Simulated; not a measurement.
# Ag4Hg4I4F4, a composed functional: a self-consistent calculation at fixed positions

Program: an electronic-structure code (development build), plane waves with its own PAW datasets. The cell is a known structure type with other elements put in, at an estimated volume. It was generated, and needn't be a real material.

## Input

Lengths are in Å, energies in eV and positions fractional. Keys for the starting density, mixing and convergence are left out.

```yaml
crystal:
  lattice:
    - [9.736945, 0.0, 0.0]
    - [0.0, 4.454831, 0.0]
    - [0.0, 0.0, 9.440001]
  atoms:
    - { symbol: Ag, position: [0.0685, 0.0, 0.2062] }
    - { symbol: Ag, position: [0.4315, 0.0, 0.2062] }
    - { symbol: Ag, position: [0.5685, 0.0, 0.7938] }
    - { symbol: Ag, position: [0.9315, 0.0, 0.7938] }
    - { symbol: Hg, position: [0.0, 0.5, 0.5] }
    - { symbol: Hg, position: [0.5, 0.5, 0.5] }
    - { symbol: I, position: [0.25, 0.0, 0.47294] }
    - { symbol: I, position: [0.75, 0.0, 0.52706] }
    - { symbol: I, position: [0.25, 0.0, 0.99202] }
    - { symbol: I, position: [0.75, 0.0, 0.00798] }
    - { symbol: Hg, position: [0.25, 0.5, 0.75868] }
    - { symbol: Hg, position: [0.75, 0.5, 0.24132] }
    - { symbol: F, position: [0.0168, 0.5, 0.7406] }
    - { symbol: F, position: [0.4832, 0.5, 0.7406] }
    - { symbol: F, position: [0.5168, 0.5, 0.2594] }
    - { symbol: F, position: [0.9832, 0.5, 0.2594] }
kpoints:
  mp_grid: { grid: [2, 4, 2], shift: [0.0, 0.5, 0.0] }
magnetization:
  spin_polarized: false
scf:
  occupations: { method: fermi_dirac }
  lower_state_search: "off"
hamiltonian:
  pseudopotentials: { kind: paw }
  xc: { exchange: { slater: 0.34, pbe: 0.66 }, correlation: pbesol }
total_charge: 2
basis:
  ecutwfc: 420
```

## Result

- Free energy: -117953.4872 eV per cell, -7372.0929 eV per atom (its zero depends on the PAW datasets)
- Energy extrapolated to zero smearing: -117953.4138 eV per cell
- Valence electrons: 250
- k-points at the start of the run: 8
- Spin: not polarised

Electrons near each atom are the smooth valence density's integral over a sphere (radii in Å: Ag 1.40, Hg 1.40, I 1.40, F 0.96). The spheres may overlap, only waves up to 11 Å⁻¹ are summed, and the values aren't ionic charges.

| Atom | Electrons |
|---|---|
| Ag 1 | 17.82 |
| Ag 2 | 17.82 |
| Ag 3 | 17.82 |
| Ag 4 | 17.82 |
| Hg 5 | 18.38 |
| Hg 6 | 18.38 |
| I 7 | 14.92 |
| I 8 | 14.92 |
| I 9 | 15.01 |
| I 10 | 15.01 |
| Hg 11 | 18.35 |
| Hg 12 | 18.35 |
| F 13 | 6.60 |
| F 14 | 6.60 |
| F 15 | 6.60 |
| F 16 | 6.60 |

Long-wave Fourier components of the smooth valence density, as its integral over the cell times exp(-iG·r), in electrons:

| h k l | d, Å | Re | Im |
|---|---|---|---|
| 0 0 1 | 9.440 | -17.1 | 0.00 |
| 1 0 1 | 6.778 | 7.15 | 0.00 |
| 1 0 -1 | 6.778 | -7.15 | 0.00 |
| 2 0 0 | 4.869 | 12.3 | 0.00 |
| 0 0 2 | 4.720 | -26.9 | 0.00 |
| 0 1 0 | 4.455 | 25.8 | 0.00 |
| 2 0 1 | 4.327 | -23.8 | 0.00 |
| 2 0 -1 | 4.327 | -23.8 | 0.00 |
| 1 0 2 | 4.247 | 0.77 | 0.00 |
| 1 0 -2 | 4.247 | -0.77 | 0.00 |
| 0 1 1 | 4.029 | 46.5 | 0.00 |
| 0 1 -1 | 4.029 | 46.5 | 0.00 |
| 1 1 1 | 3.723 | -57.3 | 0.00 |
| 1 1 -1 | 3.723 | 57.3 | 0.00 |

This state isn't known to be the ground state.
